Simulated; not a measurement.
# Ba2N4, PBE with spin-orbit coupling: a self-consistent calculation at fixed positions

Program: an electronic-structure code (development build), plane waves with its own PAW datasets. The cell is strained, with displaced atoms. It was generated, and needn't be a real material.

## Input

Lengths are in Å, energies in eV and positions fractional. Keys for the starting density, mixing and convergence are left out.

```yaml
crystal:
  lattice:
    - [3.620052, 2.202391, 0.020837]
    - [3.635602, -2.227768, 0.015268]
    - [1.844342, -0.015437, -6.932479]
  atoms:
    - { symbol: Ba, position: [0.186736, 0.78898, 0.761078] }
    - { symbol: Ba, position: [0.795716, 0.211534, 0.246727] }
    - { symbol: "N", position: [0.431283, 0.137307, 0.965068] }
    - { symbol: "N", position: [0.857341, 0.538484, 0.553463] }
    - { symbol: "N", position: [0.569874, 0.855562, 0.0388] }
    - { symbol: "N", position: [0.164725, 0.424392, 0.456913] }
kpoints:
  mp_grid: { grid: [5, 5, 3], shift: [0.5, 0.0, 0.5] }
magnetization:
  noncollinear: true
  spin_orbit: true
scf:
  occupations: { method: fermi_dirac }
hamiltonian:
  pseudopotentials: { kind: paw_fr }
  xc: pbe
basis:
  ecutwfc: 420
```

## Result

- Free energy: -13447.4196 eV per cell, -2241.2366 eV per atom (its zero depends on the PAW datasets)
- Energy extrapolated to zero smearing: -13447.3694 eV per cell
- Valence electrons: 40
- k-points at the start of the run: 38
- Spin: spinor wavefunctions, with every site's spin moment under 0.01 μB

Electrons near each atom are the smooth valence density's integral over a sphere (radii in Å: Ba 1.40, N 1.02). The spheres may overlap, only waves up to 11 Å⁻¹ are summed, and the values aren't ionic charges.

| Atom | Electrons |
|---|---|
| Ba 1 | 7.44 |
| Ba 2 | 7.44 |
| N 3 | 5.65 |
| N 4 | 5.23 |
| N 5 | 5.65 |
| N 6 | 5.23 |

Long-wave Fourier components of the smooth valence density, as its integral over the cell times exp(-iG·r), in electrons:

| h k l | d, Å | Re | Im |
|---|---|---|---|
| 0 0 1 | 6.942 | 0.83 | 0.16 |
| 0 1 0 | 3.757 | -0.27 | -0.76 |
| 1 0 0 | 3.736 | 0.42 | -0.09 |
| 0 1 1 | 3.512 | 3.09 | 0.77 |
| 1 1 0 | 3.510 | -3.90 | 0.06 |
| 1 1 1 | 3.509 | -0.61 | 0.05 |
| 1 0 1 | 3.488 | -3.07 | 0.94 |
| 0 0 2 | 3.471 | 3.89 | -0.13 |
| 0 1 -1 | 3.129 | 16.8 | 1.30 |
| 1 0 -1 | 3.122 | -15.3 | -0.54 |
| 1 1 -1 | 2.856 | -0.22 | 0.23 |
| 1 1 2 | 2.854 | -19.0 | 0.12 |
| 0 1 2 | 2.744 | 0.31 | -0.08 |
| 1 0 2 | 2.729 | 0.49 | -0.67 |

This state isn't known to be the ground state.
